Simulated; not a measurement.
# C6H6, r2SCAN: a self-consistent calculation at fixed positions

Program: an electronic-structure code (development build), plane waves with its own PAW datasets. The system is an isolated atom, molecule or cluster in a periodic box.

## Input

Lengths are in Å, energies in eV and positions fractional. Keys for the starting density, mixing and convergence are left out.

```yaml
crystal:
  lattice:
    - [16.148398, 0.0, 0.0]
    - [0.0, 16.069987, 0.0]
    - [0.0, 0.0, 15.296227]
  atoms:
    - { symbol: C, position: [0.523651762, 0.559348043, 0.5566527] }
    - { symbol: C, position: [0.56692835, 0.487611534, 0.542801141] }
    - { symbol: C, position: [0.543058441, 0.431197979, 0.481924865] }
    - { symbol: C, position: [0.472825449, 0.445307674, 0.443487083] }
    - { symbol: C, position: [0.430727506, 0.523087586, 0.44556924] }
    - { symbol: C, position: [0.451352355, 0.575149509, 0.510774413] }
    - { symbol: H, position: [0.542613005, 0.604773679, 0.608766602] }
    - { symbol: H, position: [0.62941247, 0.47277627, 0.583942593] }
    - { symbol: H, position: [0.576270296, 0.372395756, 0.47428151] }
    - { symbol: H, position: [0.45488447, 0.401446063, 0.391233398] }
    - { symbol: H, position: [0.37058753, 0.524696877, 0.408506474] }
    - { symbol: H, position: [0.418122575, 0.627604244, 0.521897875] }
kpoints:
  mp_grid: { grid: [1, 1, 1], shift: [0.0, 0.0, 0.0] }
magnetization:
  spin_polarized: false
scf:
  occupations: { method: fixed }
  lower_state_search: "off"
hamiltonian:
  pseudopotentials: { kind: paw }
  xc: r2scan
basis:
  ecutwfc: 500
```

## Result

- Free energy: -1604.7596 eV per cell, -133.7300 eV per atom (its zero depends on the PAW datasets)
- Valence electrons: 30
- k-points at the start of the run: 1
- Spin: not polarised

Electrons near each atom are the smooth valence density's integral over a sphere (radii in Å: C 1.06, H 0.66). The spheres may overlap, only waves up to 11 Å⁻¹ are summed, and the values aren't ionic charges.

| Atom | Electrons |
|---|---|
| C 1 | 4.74 |
| C 2 | 4.71 |
| C 3 | 4.97 |
| C 4 | 4.84 |
| C 5 | 4.71 |
| C 6 | 4.90 |
| H 7 | 0.84 |
| H 8 | 0.75 |
| H 9 | 0.87 |
| H 10 | 0.87 |
| H 11 | 0.83 |
| H 12 | 0.98 |

Long-wave Fourier components of the smooth valence density, as its integral over the cell times exp(-iG·r), in electrons:

| h k l | d, Å | Re | Im |
|---|---|---|---|
| 1 0 0 | 16.148 | -27.4 | -0.31 |
| 0 1 0 | 16.070 | -27.1 | 0.53 |
| 0 0 1 | 15.296 | -27.7 | -0.52 |
| 1 1 0 | 11.391 | 26.2 | -0.21 |
| 1 -1 0 | 11.391 | 23.3 | 0.72 |
| 1 0 1 | 11.105 | 23.3 | 0.70 |
| 1 0 -1 | 11.105 | 27.4 | -0.21 |
| 0 1 1 | 11.079 | 23.4 | 0.01 |
| 0 1 -1 | 11.079 | 26.8 | -0.99 |
| 1 1 1 | 9.136 | -20.7 | -0.26 |
| 1 1 -1 | 9.136 | -28.0 | 0.74 |
| 1 -1 1 | 9.136 | -21.2 | -1.01 |
| 1 -1 -1 | 9.136 | -21.8 | -0.24 |
| 2 0 0 | 8.074 | 20.7 | 0.51 |

This state isn't known to be the ground state.
